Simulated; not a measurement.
# F4Cd2, a composed functional: a self-consistent calculation at fixed positions

Program: an electronic-structure code (development build), plane waves with its own PAW datasets. The cell is a crystal's, with a point defect. It was generated, and needn't be a real material.

## Input

Lengths are in Å, energies in eV and positions fractional. Keys for the starting density, mixing and convergence are left out.

```yaml
crystal:
  lattice:
    - [-2.735423, 5.463062, 2.69083]
    - [2.680753, -0.024007, 2.684173]
    - [2.703995, 2.739441, -0.047249]
  atoms:
    - { symbol: F, position: [0.008865, 0.004615, 0.994782] }
    - { symbol: Cd, position: [0.509386, 0.537169, 0.963405] }
    - { symbol: F, position: [0.12204, 0.361504, 0.26345] }
    - { symbol: F, position: [0.612023, 0.882527, 0.208317] }
    - { symbol: Cd, position: [0.367931, 0.10237, 0.761897] }
    - { symbol: F, position: [0.878731, 0.592468, 0.762358] }
kpoints:
  mp_grid: { grid: [3, 6, 6], shift: [0.5, 0.5, 0.5] }
magnetization:
  spin_polarized: false
scf:
  occupations: { method: fermi_dirac, width: 0.0663 }
  lower_state_search: "off"
hamiltonian:
  pseudopotentials: { kind: paw }
  xc:
    exchange: { pbe: { weight: 1.0, kappa: 0.766, mu: 0.1839 } }
    correlation: pbe
basis:
  ecutwfc: 420
```

## Result

- Free energy: -19660.3948 eV per cell, -3276.7325 eV per atom (its zero depends on the PAW datasets)
- Energy extrapolated to zero smearing: -19660.3339 eV per cell
- Valence electrons: 68
- k-points at the start of the run: 54
- Spin: not polarised

Electrons near each atom are the smooth valence density's integral over a sphere (radii in Å: F 0.96, Cd 1.40). The spheres may overlap, only waves up to 11 Å⁻¹ are summed, and the values aren't ionic charges.

| Atom | Electrons |
|---|---|
| F 1 | 6.45 |
| Cd 2 | 19.14 |
| F 3 | 6.51 |
| F 4 | 6.64 |
| Cd 5 | 19.03 |
| F 6 | 6.47 |

Long-wave Fourier components of the smooth valence density, as its integral over the cell times exp(-iG·r), in electrons:

| h k l | d, Å | Re | Im |
|---|---|---|---|
| 1 0 0 | 6.287 | -18.6 | -8.19 |
| 1 0 1 | 3.317 | -4.10 | -7.20 |
| 0 1 0 | 3.268 | -1.04 | -2.78 |
| 0 1 1 | 3.245 | -1.93 | 7.18 |
| 0 0 1 | 3.174 | 21.5 | 11.8 |
| 2 0 0 | 3.144 | 19.5 | 6.21 |
| 1 -1 0 | 3.138 | 16.1 | -5.81 |
| 1 1 1 | 3.101 | 19.5 | -9.38 |
| 2 0 1 | 2.741 | -9.94 | -0.26 |
| 1 1 0 | 2.709 | -10.5 | -7.86 |
| 1 -1 -1 | 2.706 | -10.2 | 0.77 |
| 1 0 -1 | 2.514 | -13.1 | 7.92 |
| 2 -1 0 | 2.499 | -11.1 | 1.88 |
| 2 1 1 | 2.473 | -11.1 | 3.64 |

This state isn't known to be the ground state.
